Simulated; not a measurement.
# Fe2Se2, PBE: a self-consistent calculation at fixed positions

Program: an electronic-structure code (development build), plane waves with its own PAW datasets. The cell is a known structure type with other elements put in, at an estimated volume. It was generated, and needn't be a real material.

## Input

Lengths are in Å, energies in eV and positions fractional. Keys for the starting density, mixing and convergence are left out.

```yaml
crystal:
  lattice:
    - [2.91882514, 2.91882514, 0.0]
    - [-2.91882514, 2.91882514, 0.0]
    - [0.0, 0.0, 5.83765028]
  atoms:
    - { symbol: Fe, position: [0.0, 0.0, 0.0], spin: 4.0 }
    - { symbol: Fe, position: [0.5, 0.5, 0.5], spin: -4.0 }
    - { symbol: Se, position: [0.5, 0.0, 0.25] }
    - { symbol: Se, position: [0.0, 0.5, 0.75] }
kpoints:
  mp_grid: { grid: [4, 4, 3], shift: [0.0, 0.0, 0.0] }
magnetization:
  spin_polarized: true
scf:
  occupations: { method: gaussian, width: 0.0392 }
hamiltonian:
  pseudopotentials: { kind: paw }
  xc: pbe
basis:
  ecutwfc: 420
```

## Result

- Free energy: -19899.0647 eV per cell, -4974.7662 eV per atom (its zero depends on the PAW datasets)
- Energy extrapolated to zero smearing: -19899.0631 eV per cell
- Valence electrons: 64
- k-points at the start of the run: 12
- Spin: collinear
- Total spin moment of the cell: about 0.0 μB

Electrons near each atom are the smooth valence density's integral over a sphere (radii in Å: Fe 1.40, Se 1.40). The spheres may overlap, only waves up to 11 Å⁻¹ are summed, and the values aren't ionic charges. The spin moments are the program's own, from other spheres that don't overlap.

| Atom | Electrons | Spin moment, μB |
|---|---|---|
| Fe 1 | 15.23 | 3.11 |
| Fe 2 | 15.23 | -3.11 |
| Se 3 | 15.12 | 0.00 |
| Se 4 | 15.12 | 0.00 |

Long-wave Fourier components of the smooth valence density, as the integral over the cell of the density times exp(-iG·r), in electrons:

| h k l | d, Å | Re | Im |
|---|---|---|---|
| 0 1 1 | 3.370 | 24.0 | -23.4 |
| 0 1 -1 | 3.370 | 24.0 | 23.4 |
| 1 0 1 | 3.370 | 24.0 | 23.4 |
| 1 0 -1 | 3.370 | 24.0 | -23.4 |
| 1 -1 0 | 2.919 | 1.08 | 0.00 |
| 0 0 2 | 2.919 | 0.91 | 0.00 |
| 1 1 0 | 2.919 | 1.08 | 0.00 |
| 1 -1 2 | 2.064 | 33.3 | 0.00 |
| 1 -1 -2 | 2.064 | 33.3 | 0.00 |
| 2 0 0 | 2.064 | 33.6 | 0.00 |
| 0 2 0 | 2.064 | 33.6 | 0.00 |
| 1 1 2 | 2.064 | 33.3 | 0.00 |
| 1 1 -2 | 2.064 | 33.3 | 0.00 |
| 0 1 3 | 1.760 | 14.6 | 13.5 |

This state isn't known to be the ground state.
